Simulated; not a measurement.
# RbLuH2, Hartree-Fock: a self-consistent calculation at fixed positions

Program: an electronic-structure code (development build), plane waves with its own PAW datasets. The cell is a known structure type with other elements put in, at an estimated volume. It was generated, and needn't be a real material.

## Input

Lengths are in Å, energies in eV and positions fractional. Keys for the starting density, mixing and convergence are left out.

```yaml
crystal:
  lattice:
    - [3.366118, 0.0, 0.0]
    - [-1.683059, 2.915147, 0.0]
    - [0.0, -1.943428, 6.319718]
  atoms:
    - { symbol: Rb, position: [0.0, 0.0, 0.0] }
    - { symbol: Lu, position: [0.5, 0.0, 0.5] }
    - { symbol: H, position: [0.223, 0.446, 0.669] }
    - { symbol: H, position: [0.777, 0.554, 0.331] }
kpoints:
  mp_grid: { grid: [4, 4, 2], shift: [0, 0, 0] }
magnetization:
  spin_polarized: false
scf:
  occupations: { method: gaussian, width: 0.0923 }
hamiltonian:
  pseudopotentials: { kind: paw }
  xc: hf
basis:
  ecutwfc: 420
```

## Result

The hybrid ran on the mesh above. Its free energy and density were then corrected to a 6×6×3 mesh, by adding the change that a PBE run showed between the two meshes.

- Free energy: -17864.5795 eV per cell, -4466.1449 eV per atom (its zero depends on the PAW datasets)
- Valence electrons: 36
- k-points at the start of the run: 14
- Spin: not polarised

Electrons near each atom are the smooth valence density's integral over a sphere (radii in Å: Rb 1.40, Lu 1.40, H 0.66). The spheres may overlap, only waves up to 11 Å⁻¹ are summed, and the values aren't ionic charges.

| Atom | Electrons |
|---|---|
| Rb 1 | 7.58 |
| Lu 2 | 22.91 |
| H 3 | 0.70 |
| H 4 | 0.70 |

Long-wave Fourier components of the smooth valence density, as its integral over the cell times exp(-iG·r), in electrons:

| h k l | d, Å | Re | Im |
|---|---|---|---|
| 0 0 1 | 6.320 | -16.4 | 0.00 |
| 0 0 2 | 3.160 | 21.2 | 0.00 |
| 1 0 0 | 2.881 | -12.4 | 0.00 |
| 1 -1 0 | 2.881 | -12.4 | 0.00 |
| 0 1 -1 | 2.881 | -12.3 | 0.00 |
| 1 0 -1 | 2.786 | 18.7 | 0.00 |
| 0 1 0 | 2.786 | 18.7 | 0.00 |
| 1 -1 1 | 2.786 | 18.7 | 0.00 |
| 0 1 -2 | 2.483 | 19.2 | 0.00 |
| 1 0 1 | 2.483 | 19.3 | 0.00 |
| 1 -1 -1 | 2.483 | 19.3 | 0.00 |
| 1 0 -2 | 2.311 | -11.0 | 0.00 |
| 1 -1 2 | 2.311 | -11.0 | 0.00 |
| 0 1 1 | 2.311 | -10.9 | 0.00 |

This state isn't known to be the ground state.
